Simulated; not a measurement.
# Y2O2Cl2, PBE: a self-consistent calculation at fixed positions

Program: an electronic-structure code (development build), plane waves with its own PAW datasets. The cell is disordered. It was generated, and needn't be a real material.

## Input

Lengths are in Å, energies in eV and positions fractional. Keys for the starting density, mixing and convergence are left out.

```yaml
crystal:
  lattice:
    - [3.951347, 0.305922, 0.337337]
    - [-1.514907, 5.797849, 0.443355]
    - [-1.154027, 0.635128, 4.290848]
  atoms:
    - { symbol: "Y", position: [0.449838, 0.464762, 0.1827] }
    - { symbol: "Y", position: [0.01952, 0.782005, 0.568146] }
    - { symbol: O, position: [0.752583, 0.369555, 0.787584] }
    - { symbol: O, position: [0.898672, 0.190845, 0.279687] }
    - { symbol: Cl, position: [0.609074, 0.078791, 0.653099] }
    - { symbol: Cl, position: [0.11429, 0.091025, 0.955242] }
kpoints:
  mp_grid: { grid: [5, 3, 4], shift: [0.0, 0.0, 0.0] }
magnetization:
  spin_polarized: false
scf:
  occupations: { method: fermi_dirac }
  lower_state_search: "off"
hamiltonian:
  pseudopotentials: { kind: paw }
  xc: pbe
basis:
  ecutwfc: 420
```

## Result

- Free energy: -10988.0203 eV per cell, -1831.3367 eV per atom (its zero depends on the PAW datasets)
- Energy extrapolated to zero smearing: -10987.9550 eV per cell
- Valence electrons: 48
- k-points at the start of the run: 31
- Spin: not polarised

Electrons near each atom are the smooth valence density's integral over a sphere (radii in Å: Y 1.40, O 0.95, Cl 1.28). The spheres may overlap, only waves up to 11 Å⁻¹ are summed, and the values aren't ionic charges.

| Atom | Electrons |
|---|---|
| Y 1 | 8.79 |
| Y 2 | 8.89 |
| O 3 | 5.55 |
| O 4 | 5.54 |
| Cl 5 | 6.52 |
| Cl 6 | 6.42 |

Long-wave Fourier components of the smooth valence density, as the integral over the cell of the density times exp(-iG·r), in electrons:

| h k l | d, Å | Re | Im |
|---|---|---|---|
| 0 1 0 | 5.732 | 1.58 | -8.63 |
| 0 0 1 | 4.286 | -1.43 | 1.77 |
| 0 1 1 | 3.940 | -6.39 | -2.03 |
| 1 0 0 | 3.889 | 4.31 | 4.99 |
| 1 -1 0 | 3.437 | 1.65 | -4.10 |
| 1 -1 -1 | 3.103 | -2.88 | 11.3 |
| 0 1 -1 | 3.082 | -0.73 | -10.2 |
| 1 0 -1 | 3.076 | 0.81 | -4.92 |
| 1 1 0 | 3.037 | 12.7 | 1.95 |
| 0 2 0 | 2.866 | -0.24 | -0.05 |
| 0 2 1 | 2.719 | 3.35 | -1.61 |
| 1 0 1 | 2.718 | -6.88 | -1.06 |
| 1 1 1 | 2.522 | 1.35 | -10.5 |
| 1 -2 -1 | 2.478 | 5.22 | -5.71 |

This state isn't known to be the ground state.
